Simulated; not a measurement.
# Cu2Sc2Sn2, PBE: a self-consistent calculation at fixed positions

Program: an electronic-structure code (development build), plane waves with its own PAW datasets. The cell is a known structure type with other elements put in, then strained and with its atoms displaced. It was generated, and needn't be a real material.

## Input

Lengths are in Å, energies in eV and positions fractional. Keys for the starting density, mixing and convergence are left out.

```yaml
crystal:
  lattice:
    - [2.144076, 3.708449, 0.002748]
    - [-2.135304, 3.703384, 0.007449]
    - [-0.008067, 0.010103, 7.333883]
  atoms:
    - { symbol: Cu, position: [0.317978, 0.330484, 0.244994] }
    - { symbol: Cu, position: [0.667644, 0.639134, 0.749023] }
    - { symbol: Sc, position: [0.995734, 0.020992, 0.996308] }
    - { symbol: Sc, position: [0.013796, 0.980427, 0.488725] }
    - { symbol: Sn, position: [0.36284, 0.328991, 0.7324] }
    - { symbol: Sn, position: [0.678225, 0.645927, 0.246038] }
kpoints:
  mp_grid: { grid: [5, 5, 3], shift: [0.5, 0.0, 0.5] }
magnetization:
  spin_polarized: false
scf:
  occupations: { method: fermi_dirac }
  lower_state_search: "off"
hamiltonian:
  pseudopotentials: { kind: paw }
  xc: pbe
basis:
  ecutwfc: 420
```

## Result

- Free energy: -29572.5916 eV per cell, -4928.7653 eV per atom (its zero depends on the PAW datasets)
- Energy extrapolated to zero smearing: -29572.5395 eV per cell
- Valence electrons: 88
- k-points at the start of the run: 38
- Spin: not polarised

Electrons near each atom are the smooth valence density's integral over a sphere (radii in Å: Cu 1.40, Sc 1.40, Sn 1.40). The spheres may overlap, only waves up to 11 Å⁻¹ are summed, and the values aren't ionic charges.

| Atom | Electrons |
|---|---|
| Cu 1 | 18.78 |
| Cu 2 | 18.79 |
| Sc 3 | 9.43 |
| Sc 4 | 9.47 |
| Sn 5 | 12.60 |
| Sn 6 | 12.61 |

Long-wave Fourier components of the smooth valence density, as the integral over the cell of the density times exp(-iG·r), in electrons:

| h k l | d, Å | Re | Im |
|---|---|---|---|
| 0 0 1 | 7.334 | -0.60 | -0.53 |
| 1 0 0 | 3.710 | -10.1 | 0.27 |
| 1 1 0 | 3.706 | -8.02 | -2.26 |
| 0 1 0 | 3.702 | -13.7 | -2.61 |
| 0 0 2 | 3.667 | -35.8 | -2.38 |
| 1 1 1 | 3.311 | 10.3 | 2.66 |
| 1 0 -1 | 3.311 | 12.8 | 4.65 |
| 1 0 1 | 3.310 | -12.0 | -2.23 |
| 0 1 1 | 3.309 | -9.91 | -2.72 |
| 1 1 -1 | 3.304 | -10.3 | -5.88 |
| 0 1 -1 | 3.301 | 10.2 | 0.33 |
| 1 1 2 | 2.610 | 31.1 | 3.65 |
| 0 1 2 | 2.610 | 32.0 | 4.38 |
| 1 0 -2 | 2.609 | 32.3 | -3.55 |

This state isn't known to be the ground state.
